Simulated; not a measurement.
# Sm3Ge4Li4, PBE: a self-consistent calculation at fixed positions

Program: an electronic-structure code (development build), plane waves with its own PAW datasets. The cell is a known structure type with other elements put in, at an estimated volume. It was generated, and needn't be a real material.

## Input

Lengths are in Å, energies in eV and positions fractional. Keys for the starting density, mixing and convergence are left out.

```yaml
crystal:
  lattice:
    - [0.0, 6.85289877, 0.0]
    - [4.46006726, 0.0, 0.0]
    - [2.23003413, 3.42644939, -7.41334743]
  atoms:
    - { symbol: Sm, position: [0.0, 0.0, 0.0], spin: 5.0 }
    - { symbol: Sm, position: [0.36734, 0.86734, 0.26532], spin: 5.0 }
    - { symbol: Sm, position: [0.63266, 0.13266, 0.73468], spin: -5.0 }
    - { symbol: Ge, position: [0.68203, 0.5, 0.0] }
    - { symbol: Ge, position: [0.31797, 0.5, 0.0] }
    - { symbol: Ge, position: [0.21293, 0.21293, 0.57414] }
    - { symbol: Ge, position: [0.78707, 0.78707, 0.42586] }
    - { symbol: Li, position: [0.6411, 0.3304, 0.3392] }
    - { symbol: Li, position: [0.0197, 0.3304, 0.3392] }
    - { symbol: Li, position: [0.3589, 0.6696, 0.6608] }
    - { symbol: Li, position: [0.9803, 0.6696, 0.6608] }
kpoints:
  mp_grid: { grid: [3, 4, 3], shift: [0.0, 0.5, 0.5] }
magnetization:
  spin_polarized: true
scf:
  occupations: { method: fermi_dirac }
hamiltonian:
  pseudopotentials: { kind: paw }
  xc: pbe
basis:
  ecutwfc: 420
```

## Result

- Free energy: -42738.7169 eV per cell, -3885.3379 eV per atom (its zero depends on the PAW datasets)
- Energy extrapolated to zero smearing: -42738.3200 eV per cell
- Valence electrons: 116
- k-points at the start of the run: 18 (the crystal's symmetry wasn't imposed)
- Spin: collinear
- Total spin moment of the cell: about 5.6 μB

Electrons near each atom are the smooth valence density's integral over a sphere (radii in Å: Sm 1.40, Ge 1.40, Li 1.40). The spheres may overlap, only waves up to 11 Å⁻¹ are summed, and the values aren't ionic charges. The spin moments are the program's own, from other spheres that don't overlap.

| Atom | Electrons | Spin moment, μB |
|---|---|---|
| Sm 1 | 13.73 | 5.52 |
| Sm 2 | 13.71 | 5.55 |
| Sm 3 | 13.71 | -5.57 |
| Ge 4 | 13.01 | -0.01 |
| Ge 5 | 13.01 | -0.01 |
| Ge 6 | 12.92 | -0.01 |
| Ge 7 | 12.92 | -0.01 |
| Li 8 | 2.89 | 0.01 |
| Li 9 | 2.89 | 0.01 |
| Li 10 | 2.89 | -0.01 |
| Li 11 | 2.89 | -0.01 |

Long-wave Fourier components of the smooth valence density, as its integral over the cell times exp(-iG·r), in electrons:

| h k l | d, Å | Re | Im |
|---|---|---|---|
| 0 0 1 | 7.413 | 8.42 | 0.00 |
| 1 0 1 | 6.221 | -7.41 | 0.00 |
| 1 0 0 | 6.221 | -7.41 | 0.00 |
| 0 1 1 | 4.271 | 4.71 | 0.00 |
| 0 1 0 | 4.271 | 4.71 | 0.00 |
| 1 0 2 | 4.008 | 1.48 | 0.00 |
| 1 0 -1 | 4.008 | 1.48 | 0.00 |
| 1 -1 0 | 3.738 | 17.2 | 0.00 |
| 1 1 1 | 3.738 | 17.2 | 0.00 |
| 0 0 2 | 3.707 | 20.9 | 0.00 |
| 2 0 1 | 3.426 | 30.6 | 0.00 |
| 1 1 2 | 3.338 | 3.09 | 0.00 |
| 1 -1 -1 | 3.338 | 3.09 | 0.00 |
| 1 -1 1 | 3.338 | 3.09 | 0.00 |

This state isn't known to be the ground state. An open f shell has many self-consistent states, and a run often ends in a higher one.
